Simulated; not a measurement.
# Cd3Y, a composed functional: a self-consistent calculation at fixed positions

Program: an electronic-structure code (development build), plane waves with its own PAW datasets. The cell is strained, with displaced atoms. It was generated, and needn't be a real material.

## Input

Lengths are in Å, energies in eV and positions fractional. Keys for the starting density, mixing and convergence are left out.

```yaml
crystal:
  lattice:
    - [-0.047188, 3.607657, 3.557064]
    - [3.762782, -0.130962, 3.640839]
    - [3.721011, 3.649661, -0.089192]
  atoms:
    - { symbol: Cd, position: [0.28318, 0.203547, 0.261764] }
    - { symbol: Cd, position: [0.701173, 0.780863, 0.766363] }
    - { symbol: "Y", position: [0.999185, 0.022895, 0.968387] }
    - { symbol: Cd, position: [0.522585, 0.465335, 0.49829] }
kpoints:
  mp_grid: { grid: [3, 3, 3], shift: [0, 0, 0] }
magnetization:
  spin_polarized: false
scf:
  occupations: { method: fermi_dirac }
hamiltonian:
  pseudopotentials: { kind: paw }
  xc: { preset: r2scan0, exx: 0.367 }
basis:
  ecutwfc: 500
```

## Result

The hybrid ran on the mesh above. Its free energy and density were then corrected to a 4×4×4 mesh, by adding the change that an r2SCAN run showed between the two meshes.

- Free energy: -28663.2631 eV per cell, -7165.8158 eV per atom (its zero depends on the PAW datasets)
- Valence electrons: 71
- k-points at the start of the run: 14
- Spin: not polarised

Electrons near each atom are the smooth valence density's integral over a sphere (radii in Å: Cd 1.40, Y 1.40). The spheres may overlap, only waves up to 11 Å⁻¹ are summed, and the values aren't ionic charges.

| Atom | Electrons |
|---|---|
| Cd 1 | 18.77 |
| Cd 2 | 18.77 |
| Y 3 | 8.72 |
| Cd 4 | 18.64 |

Long-wave Fourier components of the smooth valence density, as the integral over the cell of the density times exp(-iG·r), in electrons:

| h k l | d, Å | Re | Im |
|---|---|---|---|
| 0 1 0 | 4.372 | -0.92 | -4.22 |
| 0 0 1 | 4.308 | -8.77 | 1.23 |
| 1 0 0 | 4.238 | -17.1 | 1.91 |
| 1 1 1 | 4.168 | -9.02 | -0.96 |
| 0 1 1 | 3.765 | -8.29 | 5.01 |
| 1 0 1 | 3.690 | -8.26 | 0.48 |
| 1 1 0 | 3.640 | -8.85 | -2.70 |
| 1 -1 0 | 2.667 | 37.5 | -3.69 |
| 0 1 -1 | 2.655 | 39.9 | 4.33 |
| 1 0 -1 | 2.620 | 39.4 | 0.55 |
| 1 2 1 | 2.614 | 39.4 | 4.66 |
| 1 1 2 | 2.604 | 40.2 | 0.36 |
| 2 1 1 | 2.533 | 38.6 | 0.96 |
| 0 2 1 | 2.283 | -16.3 | -5.04 |

This state isn't known to be the ground state.
